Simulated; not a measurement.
# RuS6YSr2, r2SCAN: a self-consistent calculation at fixed positions

Program: an electronic-structure code (development build), plane waves with its own PAW datasets. The cell is a known structure type with other elements put in, at an estimated volume. It was generated, and needn't be a real material.

## Input

Lengths are in Å, energies in eV and positions fractional. Keys for the starting density, mixing and convergence are left out.

```yaml
crystal:
  lattice:
    - [0.0, 4.754747, 4.754747]
    - [4.754747, 0.0, 4.754747]
    - [4.754747, 4.754747, 0.0]
  atoms:
    - { symbol: Ru, position: [0.0, 0.0, 0.0] }
    - { symbol: S, position: [0.75, 0.25, 0.25] }
    - { symbol: S, position: [0.25, 0.75, 0.25] }
    - { symbol: S, position: [0.25, 0.75, 0.75] }
    - { symbol: S, position: [0.75, 0.25, 0.75] }
    - { symbol: S, position: [0.25, 0.25, 0.75] }
    - { symbol: S, position: [0.75, 0.75, 0.25] }
    - { symbol: "Y", position: [0.5, 0.5, 0.5] }
    - { symbol: Sr, position: [0.25, 0.25, 0.25] }
    - { symbol: Sr, position: [0.75, 0.75, 0.75] }
kpoints:
  mp_grid: { grid: [4, 4, 4], shift: [0.0, 0.0, 0.0] }
magnetization:
  spin_polarized: false
scf:
  occupations: { method: fermi_dirac }
  lower_state_search: "off"
hamiltonian:
  pseudopotentials: { kind: paw }
  xc: r2scan
basis:
  ecutwfc: 500
```

## Result

- Free energy: -22307.7341 eV per cell, -2230.7734 eV per atom (its zero depends on the PAW datasets)
- Energy extrapolated to zero smearing: -22307.6108 eV per cell
- Valence electrons: 83
- k-points at the start of the run: 8
- Spin: not polarised

Electrons near each atom are the smooth valence density's integral over a sphere (radii in Å: Ru 1.40, S 1.32, Y 1.40, Sr 1.40). The spheres may overlap, only waves up to 11 Å⁻¹ are summed, and the values aren't ionic charges.

| Atom | Electrons |
|---|---|
| Ru 1 | 15.25 |
| S 2 | 5.48 |
| S 3 | 5.48 |
| S 4 | 5.48 |
| S 5 | 5.48 |
| S 6 | 5.48 |
| S 7 | 5.48 |
| Y 8 | 9.66 |
| Sr 9 | 7.91 |
| Sr 10 | 7.91 |

Long-wave Fourier components of the smooth valence density, as its integral over the cell times exp(-iG·r), in electrons:

| h k l | d, Å | Re | Im |
|---|---|---|---|
| 0 0 1 | 5.490 | 4.94 | 0.00 |
| 0 1 0 | 5.490 | 4.94 | 0.00 |
| 1 0 0 | 5.490 | 4.94 | 0.00 |
| 1 1 1 | 5.490 | 4.94 | 0.00 |
| 0 1 1 | 4.755 | 15.8 | 0.00 |
| 1 0 1 | 4.755 | 15.8 | 0.00 |
| 1 1 0 | 4.755 | 15.8 | 0.00 |
| 0 1 -1 | 3.362 | 20.4 | 0.00 |
| 1 0 -1 | 3.362 | 20.4 | 0.00 |
| 1 1 2 | 3.362 | 20.4 | 0.00 |
| 1 2 1 | 3.362 | 20.4 | 0.00 |
| 1 -1 0 | 3.362 | 20.4 | 0.00 |
| 2 1 1 | 3.362 | 20.4 | 0.00 |
| 0 1 2 | 2.867 | 4.21 | 0.00 |

This state isn't known to be the ground state.
